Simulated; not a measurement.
# S6Lu4, r2SCAN: a self-consistent calculation at fixed positions

Program: an electronic-structure code (development build), plane waves with its own PAW datasets. The cell is strained, with displaced atoms. It was generated, and needn't be a real material.

## Input

Lengths are in Å, energies in eV and positions fractional. Keys for the starting density, mixing and convergence are left out.

```yaml
crystal:
  lattice:
    - [3.168093, -2.152485, -5.586029]
    - [-3.148696, 6.014949, -0.006691]
    - [4.059265, 2.155792, 5.563113]
  atoms:
    - { symbol: S, position: [0.478486, 0.951478, 0.727528] }
    - { symbol: S, position: [0.78054, 0.513183, 0.730663] }
    - { symbol: S, position: [0.178647, 0.215327, 0.725398] }
    - { symbol: S, position: [0.542901, 0.039568, 0.26541] }
    - { symbol: S, position: [0.191777, 0.417546, 0.243054] }
    - { symbol: S, position: [0.792713, 0.729065, 0.225911] }
    - { symbol: Lu, position: [0.696807, 0.319129, 0.06722] }
    - { symbol: Lu, position: [0.32331, 0.151032, 0.458209] }
    - { symbol: Lu, position: [0.302646, 0.684082, 0.943442] }
    - { symbol: Lu, position: [0.732991, 0.871252, 0.508657] }
kpoints:
  mp_grid: { grid: [4, 3, 3], shift: [0.5, 0.0, 0.5] }
magnetization:
  spin_polarized: false
scf:
  occupations: { method: cold, width: 0.0363 }
  lower_state_search: "off"
hamiltonian:
  pseudopotentials: { kind: paw }
  xc: r2scan
basis:
  ecutwfc: 500
```

## Result

- Free energy: -64430.6293 eV per cell, -6443.0629 eV per atom (its zero depends on the PAW datasets)
- Energy extrapolated to zero smearing: -64430.6293 eV per cell
- Valence electrons: 136
- k-points at the start of the run: 18
- Spin: not polarised

Electrons near each atom are the smooth valence density's integral over a sphere (radii in Å: S 1.32, Lu 1.40). The spheres may overlap, only waves up to 11 Å⁻¹ are summed, and the values aren't ionic charges.

| Atom | Electrons |
|---|---|
| S 1 | 5.51 |
| S 2 | 5.46 |
| S 3 | 5.51 |
| S 4 | 5.71 |
| S 5 | 5.42 |
| S 6 | 5.48 |
| Lu 7 | 22.84 |
| Lu 8 | 22.95 |
| Lu 9 | 22.79 |
| Lu 10 | 23.09 |

Long-wave Fourier components of the smooth valence density, as the integral over the cell of the density times exp(-iG·r), in electrons:

| h k l | d, Å | Re | Im |
|---|---|---|---|
| 0 0 1 | 6.085 | -4.21 | -5.91 |
| 0 1 0 | 5.618 | 10.5 | -3.46 |
| 1 -1 0 | 5.583 | -7.50 | -2.79 |
| 1 0 -1 | 5.582 | -11.4 | -5.41 |
| 1 0 0 | 4.954 | -28.5 | 3.20 |
| 1 -1 -1 | 4.941 | -39.4 | 4.08 |
| 0 1 -1 | 4.929 | -27.3 | 3.81 |
| 0 1 1 | 3.622 | -53.3 | 1.89 |
| 1 -1 1 | 3.599 | -55.5 | 0.32 |
| 1 0 -2 | 3.593 | -50.9 | 5.60 |
| 1 1 -1 | 3.398 | 58.2 | -12.8 |
| 1 -2 0 | 3.394 | 60.6 | 1.35 |
| 2 -1 -1 | 3.386 | 63.0 | -11.0 |
| 1 0 1 | 3.110 | 7.86 | 0.05 |

This state isn't known to be the ground state.
